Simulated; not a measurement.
# GaBe4Se8, a composed functional: a self-consistent calculation at fixed positions

Program: an electronic-structure code (development build), plane waves with its own PAW datasets. The cell is a known structure type with other elements put in, at an estimated volume. It was generated, and needn't be a real material.

## Input

Lengths are in Å, energies in eV and positions fractional. Keys for the starting density, mixing and convergence are left out.

```yaml
crystal:
  lattice:
    - [0.0, 5.036768, 5.036768]
    - [5.036768, 0.0, 5.036768]
    - [5.036768, 5.036768, 0.0]
  atoms:
    - { symbol: Ga, position: [0.0, 0.0, 0.0] }
    - { symbol: Be, position: [0.60247, 0.60247, 0.60247] }
    - { symbol: Be, position: [0.19259, 0.60247, 0.60247] }
    - { symbol: Be, position: [0.60247, 0.60247, 0.19259] }
    - { symbol: Be, position: [0.60247, 0.19259, 0.60247] }
    - { symbol: Se, position: [0.3643, 0.3643, 0.3643] }
    - { symbol: Se, position: [0.9071, 0.3643, 0.3643] }
    - { symbol: Se, position: [0.3643, 0.3643, 0.9071] }
    - { symbol: Se, position: [0.3643, 0.9071, 0.3643] }
    - { symbol: Se, position: [0.8646, 0.8646, 0.8646] }
    - { symbol: Se, position: [0.4062, 0.8646, 0.8646] }
    - { symbol: Se, position: [0.8646, 0.8646, 0.4062] }
    - { symbol: Se, position: [0.8646, 0.4062, 0.8646] }
kpoints:
  mp_grid: { grid: [3, 3, 3], shift: [0.0, 0.0, 0.0] }
magnetization:
  spin_polarized: false
scf:
  occupations: { method: fermi_dirac }
  lower_state_search: "off"
hamiltonian:
  pseudopotentials: { kind: paw }
  xc: { exchange: rpbe, correlation: vwn5 }
basis:
  ecutwfc: 420
```

## Result

- Free energy: -48321.0408 eV per cell, -3717.0031 eV per atom (its zero depends on the PAW datasets)
- Energy extrapolated to zero smearing: -48320.9096 eV per cell
- Valence electrons: 149
- k-points at the start of the run: 4
- Spin: not polarised

Electrons near each atom are the smooth valence density's integral over a sphere (radii in Å: Ga 1.40, Be 1.31, Se 1.40). The spheres may overlap, only waves up to 11 Å⁻¹ are summed, and the values aren't ionic charges.

| Atom | Electrons |
|---|---|
| Ga 1 | 12.32 |
| Be 2 | 1.58 |
| Be 3 | 1.58 |
| Be 4 | 1.58 |
| Be 5 | 1.58 |
| Se 6 | 14.93 |
| Se 7 | 14.93 |
| Se 8 | 14.93 |
| Se 9 | 14.93 |
| Se 10 | 15.00 |
| Se 11 | 15.00 |
| Se 12 | 15.00 |
| Se 13 | 15.00 |

Long-wave Fourier components of the smooth valence density, as its integral over the cell times exp(-iG·r), in electrons:

| h k l | d, Å | Re | Im |
|---|---|---|---|
| 0 0 1 | 5.816 | 8.76 | 1.03 |
| 0 1 0 | 5.816 | 8.76 | 1.03 |
| 1 0 0 | 5.816 | 8.76 | 1.03 |
| 1 1 1 | 5.816 | 8.76 | -1.03 |
| 0 1 1 | 5.037 | -1.99 | 0.00 |
| 1 0 1 | 5.037 | -1.99 | 0.00 |
| 1 1 0 | 5.037 | -1.99 | 0.00 |
| 0 1 -1 | 3.562 | 11.6 | 0.00 |
| 1 0 -1 | 3.562 | 11.6 | 0.00 |
| 1 1 2 | 3.562 | 11.6 | 0.00 |
| 1 -1 0 | 3.562 | 11.6 | 0.00 |
| 1 2 1 | 3.562 | 11.6 | 0.00 |
| 2 1 1 | 3.562 | 11.6 | 0.00 |
| 0 1 2 | 3.037 | 9.54 | 0.76 |

This state isn't known to be the ground state.
